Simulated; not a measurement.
# O, a composed functional: a self-consistent calculation at fixed positions

Program: an electronic-structure code (development build), plane waves with its own PAW datasets. The system is an isolated atom, molecule or cluster in a periodic box.

## Input

Lengths are in Å, energies in eV and positions fractional. Keys for the starting density, mixing and convergence are left out.

```yaml
crystal:
  lattice:
    - [10.14611, 0.0, 0.0]
    - [0.0, 10.218737, 0.0]
    - [0.0, 0.0, 8.556959]
  atoms:
    - { symbol: O, position: [0.825257, 0.185456, 0.998097] }
kpoints:
  mp_grid: { grid: [1, 1, 1], shift: [0.0, 0.0, 0.0] }
magnetization:
  spin_polarized: false
scf:
  occupations: { method: fermi_dirac }
  lower_state_search: "off"
hamiltonian:
  pseudopotentials: { kind: paw }
  xc: { exchange: { rpw86: 0.22, slater: 0.78 }, correlation: pbe }
basis:
  ecutwfc: 420
```

## Result

- Free energy: -545.0968 eV per cell, -545.0968 eV per atom (its zero depends on the PAW datasets)
- Energy extrapolated to zero smearing: -544.9059 eV per cell
- Valence electrons: 6
- k-points at the start of the run: 1
- Spin: not polarised

Electrons near each atom are the smooth valence density's integral over a sphere (radii in Å: O 0.95). The spheres may overlap, only waves up to 11 Å⁻¹ are summed, and the values aren't ionic charges.

| Atom | Electrons |
|---|---|
| O 1 | 4.99 |

Long-wave Fourier components of the smooth valence density, as its integral over the cell times exp(-iG·r), in electrons:

| h k l | d, Å | Re | Im |
|---|---|---|---|
| 0 1 0 | 10.219 | 2.29 | -5.33 |
| 1 0 0 | 10.146 | 2.64 | 5.16 |
| 0 0 1 | 8.557 | 5.71 | 0.07 |
| 1 1 0 | 7.200 | 5.59 | -0.38 |
| 1 -1 0 | 7.200 | -3.58 | 4.31 |
| 0 1 1 | 6.561 | 2.24 | -5.05 |
| 0 1 -1 | 6.561 | 2.12 | -5.11 |
| 1 0 1 | 6.541 | 2.46 | 4.95 |
| 1 0 -1 | 6.541 | 2.58 | 4.89 |
| 1 1 1 | 5.509 | 5.34 | -0.30 |
| 1 1 -1 | 5.509 | 5.33 | -0.42 |
| 1 -1 1 | 5.509 | -3.46 | 4.07 |
| 1 -1 -1 | 5.509 | -3.36 | 4.16 |
| 0 2 0 | 5.109 | -3.62 | -3.81 |

This state isn't known to be the ground state.
